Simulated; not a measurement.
# Ta2V4, PBE: a self-consistent calculation at fixed positions

Program: an electronic-structure code (development build), plane waves with its own PAW datasets. The cell matches entry 1527465 of the Crystallography Open Database, at 1.030 times its volume per atom.

## Input

Lengths are in Å, energies in eV and positions fractional. Keys for the starting density, mixing and convergence are left out.

```yaml
crystal:
  lattice:
    - [0.0, 3.615742, 3.615742]
    - [3.615742, 0.0, 3.615742]
    - [3.615742, 3.615742, 0.0]
  atoms:
    - { symbol: Ta, position: [0.0, 0.0, 0.0] }
    - { symbol: Ta, position: [0.25, 0.25, 0.25] }
    - { symbol: V, position: [0.625, 0.625, 0.625] }
    - { symbol: V, position: [0.125, 0.625, 0.625] }
    - { symbol: V, position: [0.625, 0.625, 0.125] }
    - { symbol: V, position: [0.625, 0.125, 0.625] }
kpoints:
  mp_grid: { grid: [4, 4, 4], shift: [0.0, 0.0, 0.0] }
magnetization:
  spin_polarized: false
scf:
  occupations: { method: fermi_dirac }
  lower_state_search: "off"
hamiltonian:
  pseudopotentials: { kind: paw }
  xc: pbe
basis:
  ecutwfc: 420
```

## Result

- Free energy: -31514.8480 eV per cell, -5252.4747 eV per atom (its zero depends on the PAW datasets)
- Energy extrapolated to zero smearing: -31514.7098 eV per cell
- Valence electrons: 78
- k-points at the start of the run: 8
- Spin: not polarised

Electrons near each atom are the smooth valence density's integral over a sphere (radii in Å: Ta 1.40, V 1.40). The spheres may overlap, only waves up to 11 Å⁻¹ are summed, and the values aren't ionic charges.

| Atom | Electrons |
|---|---|
| Ta 1 | 11.05 |
| Ta 2 | 11.05 |
| V 3 | 12.51 |
| V 4 | 12.51 |
| V 5 | 12.51 |
| V 6 | 12.51 |

Long-wave Fourier components of the smooth valence density, as its integral over the cell times exp(-iG·r), in electrons:

| h k l | d, Å | Re | Im |
|---|---|---|---|
| 0 0 1 | 4.175 | -5.44 | 5.44 |
| 0 1 0 | 4.175 | -5.44 | 5.44 |
| 1 0 0 | 4.175 | -5.44 | 5.44 |
| 1 1 1 | 4.175 | -5.44 | -5.44 |
| 0 1 -1 | 2.557 | 10.5 | 0.00 |
| 1 0 -1 | 2.557 | 10.5 | 0.00 |
| 1 1 2 | 2.557 | 10.5 | 0.00 |
| 1 2 1 | 2.557 | 10.5 | 0.00 |
| 1 -1 0 | 2.557 | 10.5 | 0.00 |
| 2 1 1 | 2.557 | 10.5 | 0.00 |
| 0 1 2 | 2.180 | 12.8 | 12.8 |
| 0 2 1 | 2.180 | 12.8 | 12.8 |
| 1 0 2 | 2.180 | 12.8 | 12.8 |
| 1 1 -1 | 2.180 | 12.8 | -12.8 |

This state isn't known to be the ground state.
